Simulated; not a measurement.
# As4Pa2, PBE +U with spin-orbit coupling: a self-consistent calculation at fixed positions

Program: an electronic-structure code (development build), plane waves with its own PAW datasets. The cell matches entry 8000223 of the Crystallography Open Database, at 1.000 times its volume per atom.

## Input

Lengths are in Å, energies in eV and positions fractional. Keys for the starting density, mixing and convergence are left out.

```yaml
crystal:
  lattice:
    - [3.967891, 0.0, 0.0]
    - [0.0, 3.967891, 0.0]
    - [0.0, 0.0, 8.126776]
  atoms:
    - { symbol: As, position: [0.0, 0.5, 0.33] }
    - { symbol: As, position: [0.5, 0.0, 0.67] }
    - { symbol: As, position: [0.0, 0.0, 0.0] }
    - { symbol: As, position: [0.5, 0.5, 0.0] }
    - { symbol: Pa, position: [0.0, 0.5, 0.735] }
    - { symbol: Pa, position: [0.5, 0.0, 0.265] }
kpoints:
  mp_grid: { grid: [5, 5, 3], shift: [0.0, 0.0, 0.5] }
magnetization:
  noncollinear: true
  spin_orbit: true
scf:
  occupations: { method: fermi_dirac }
hamiltonian:
  pseudopotentials: { kind: paw_fr }
  xc: pbe
  hubbard:
    projectors: all-electron-ortho-atomic
    sites: [{ species: Pa, l: f, u: 8.37, j: 0.62 }]
basis:
  ecutwfc: 420
```

## Result

- Free energy: -46875.2295 eV per cell, -7812.5382 eV per atom (its zero depends on the PAW datasets)
- Energy extrapolated to zero smearing: -46875.1656 eV per cell
- Valence electrons: 86
- k-points at the start of the run: 12
- Spin: spinor wavefunctions, with every site's spin moment under 0.01 μB

Electrons near each atom are the smooth valence density's integral over a sphere (radii in Å: As 1.40, Pa 1.40). The spheres may overlap, only waves up to 11 Å⁻¹ are summed, and the values aren't ionic charges.

| Atom | Electrons |
|---|---|
| As 1 | 14.30 |
| As 2 | 14.30 |
| As 3 | 14.22 |
| As 4 | 14.22 |
| Pa 5 | 9.70 |
| Pa 6 | 9.70 |

Eigenvalues of the Hubbard occupation matrices (spin and orbital together):

- Pa 5 5f: 0.01 0.01 0.01 0.01 0.02 0.02 0.02 0.02 0.03 0.03 0.04 0.04 0.52 0.52
- Pa 6 5f: 0.01 0.01 0.01 0.01 0.02 0.02 0.02 0.02 0.03 0.03 0.04 0.04 0.52 0.52

Long-wave Fourier components of the smooth valence density, as its integral over the cell times exp(-iG·r), in electrons:

| h k l | d, Å | Re | Im |
|---|---|---|---|
| 0 0 1 | 8.127 | 12.5 | 0.00 |
| 0 0 2 | 4.063 | -3.20 | 0.00 |
| 0 1 1 | 3.566 | 0.00 | 7.52 |
| 0 1 -1 | 3.566 | 0.00 | -7.52 |
| 1 0 1 | 3.566 | 0.00 | -7.52 |
| 1 0 -1 | 3.566 | 0.00 | 7.52 |
| 0 1 2 | 2.839 | 0.00 | -15.0 |
| 0 1 -2 | 2.839 | 0.00 | 15.0 |
| 1 0 2 | 2.839 | 0.00 | 15.0 |
| 1 0 -2 | 2.839 | 0.00 | -15.0 |
| 1 1 0 | 2.806 | -8.08 | 0.00 |
| 1 -1 0 | 2.806 | -8.08 | 0.00 |
| 0 0 3 | 2.709 | 39.4 | 0.00 |
| 1 1 1 | 2.652 | 27.9 | 0.00 |

This state isn't known to be the ground state.
